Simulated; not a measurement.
# Ti2Si2N2, PBE: a self-consistent calculation at fixed positions

Program: an electronic-structure code (development build), plane waves with its own PAW datasets. The cell is a known structure type with other elements put in, at an estimated volume. It was generated, and needn't be a real material.

## Input

Lengths are in Å, energies in eV and positions fractional. Keys for the starting density, mixing and convergence are left out.

```yaml
crystal:
  lattice:
    - [3.616089, 0.0, 0.0]
    - [1.808044, -5.964766, 0.0]
    - [0.0, 0.0, -3.354144]
  atoms:
    - { symbol: Ti, position: [0.1386, 0.7228, 0.75] }
    - { symbol: Ti, position: [0.8614, 0.2772, 0.25] }
    - { symbol: Si, position: [0.4624, 0.0752, 0.75] }
    - { symbol: Si, position: [0.5376, 0.9248, 0.25] }
    - { symbol: "N", position: [0.3357, 0.3286, 0.75] }
    - { symbol: "N", position: [0.6643, 0.6714, 0.25] }
kpoints:
  mp_grid: { grid: [5, 3, 5], shift: [0.0, 0.0, 0.5] }
magnetization:
  spin_polarized: false
scf:
  occupations: { method: fermi_dirac }
  lower_state_search: "off"
hamiltonian:
  pseudopotentials: { kind: paw }
  xc: pbe
basis:
  ecutwfc: 420
```

## Result

- Free energy: -7035.9523 eV per cell, -1172.6587 eV per atom (its zero depends on the PAW datasets)
- Energy extrapolated to zero smearing: -7035.8697 eV per cell
- Valence electrons: 42
- k-points at the start of the run: 24
- Spin: not polarised

Electrons near each atom are the smooth valence density's integral over a sphere (radii in Å: Ti 1.40, Si 1.40, N 1.02). The spheres may overlap, only waves up to 11 Å⁻¹ are summed, and the values aren't ionic charges.

| Atom | Electrons |
|---|---|
| Ti 1 | 10.76 |
| Ti 2 | 10.76 |
| Si 3 | 5.95 |
| Si 4 | 5.95 |
| N 5 | 5.10 |
| N 6 | 5.10 |

Long-wave Fourier components of the smooth valence density, as its integral over the cell times exp(-iG·r), in electrons:

| h k l | d, Å | Re | Im |
|---|---|---|---|
| 0 1 0 | 5.965 | -2.52 | 0.00 |
| 1 0 0 | 3.461 | 3.33 | 0.00 |
| 1 1 0 | 3.461 | 3.33 | 0.00 |
| 0 2 0 | 2.982 | -15.8 | 0.00 |
| 0 1 1 | 2.924 | -7.19 | 0.00 |
| 0 1 -1 | 2.924 | 7.19 | 0.00 |
| 1 2 0 | 2.675 | -6.38 | 0.00 |
| 1 -1 0 | 2.675 | -6.38 | 0.00 |
| 1 0 1 | 2.409 | 14.1 | 0.00 |
| 1 0 -1 | 2.409 | -14.1 | 0.00 |
| 1 1 1 | 2.409 | -14.1 | 0.00 |
| 1 1 -1 | 2.409 | 14.1 | 0.00 |
| 0 2 1 | 2.229 | -0.14 | 0.00 |
| 0 2 -1 | 2.229 | 0.14 | 0.00 |

This state isn't known to be the ground state.
